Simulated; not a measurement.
# SbBaO6Nd, PBE: a self-consistent calculation at fixed positions

Program: an electronic-structure code (development build), plane waves with its own PAW datasets. The cell is a crystal's, with a point defect. It was generated, and needn't be a real material.

## Input

Lengths are in Å, energies in eV and positions fractional. Keys for the starting density, mixing and convergence are left out.

```yaml
crystal:
  lattice:
    - [0.023182, 4.295614, 4.320493]
    - [4.341792, 0.002115, 4.34156]
    - [4.319833, 4.294722, 0.024074]
  atoms:
    - { symbol: Sb, position: [0.967959, 0.02565, 0.977764] }
    - { symbol: Ba, position: [0.762297, 0.721521, 0.757615] }
    - { symbol: O, position: [0.814901, 0.194353, 0.23507] }
    - { symbol: O, position: [0.224478, 0.767254, 0.237174] }
    - { symbol: O, position: [0.252465, 0.78459, 0.760393] }
    - { symbol: O, position: [0.73357, 0.24973, 0.771587] }
    - { symbol: O, position: [0.249991, 0.201694, 0.767932] }
    - { symbol: O, position: [0.779373, 0.749915, 0.206127] }
    - { symbol: Nd, position: [0.472507, 0.455056, 0.534209] }
kpoints:
  mp_grid: { grid: [4, 4, 4], shift: [0.5, 0.0, 0.5] }
magnetization:
  spin_polarized: false
scf:
  occupations: { method: methfessel_paxton, width: 0.0116 }
  lower_state_search: "off"
hamiltonian:
  pseudopotentials: { kind: paw }
  xc: pbe
total_charge: 2
basis:
  ecutwfc: 420
```

## Result

- Free energy: -23182.0088 eV per cell, -2575.7788 eV per atom (its zero depends on the PAW datasets)
- Energy extrapolated to zero smearing: -23182.0087 eV per cell
- Valence electrons: 73
- k-points at the start of the run: 32
- Spin: not polarised

Electrons near each atom are the smooth valence density's integral over a sphere (radii in Å: Sb 1.40, Ba 1.40, O 0.95, Nd 1.40). The spheres may overlap, only waves up to 11 Å⁻¹ are summed, and the values aren't ionic charges.

| Atom | Electrons |
|---|---|
| Sb 1 | 13.79 |
| Ba 2 | 7.24 |
| O 3 | 5.55 |
| O 4 | 5.36 |
| O 5 | 5.45 |
| O 6 | 5.64 |
| O 7 | 5.60 |
| O 8 | 5.42 |
| Nd 9 | 11.45 |

Long-wave Fourier components of the smooth valence density, as its integral over the cell times exp(-iG·r), in electrons:

| h k l | d, Å | Re | Im |
|---|---|---|---|
| 1 1 1 | 4.997 | 5.28 | -6.61 |
| 0 1 0 | 4.993 | 6.05 | 1.88 |
| 1 0 0 | 4.961 | 5.44 | 6.36 |
| 0 0 1 | 4.960 | 6.21 | 10.1 |
| 0 1 1 | 4.319 | 25.1 | 0.41 |
| 1 1 0 | 4.319 | 23.9 | 2.55 |
| 1 0 1 | 4.294 | 23.9 | 0.69 |
| 1 2 1 | 3.070 | 10.5 | 2.27 |
| 2 1 1 | 3.046 | 8.52 | 0.83 |
| 1 1 2 | 3.046 | 9.64 | 5.74 |
| 1 -1 0 | 3.045 | 10.4 | -0.09 |
| 0 1 -1 | 3.044 | 9.13 | 1.42 |
| 1 0 -1 | 3.038 | 10.3 | 7.80 |
| 2 2 1 | 2.611 | 3.26 | 0.01 |

This state isn't known to be the ground state.
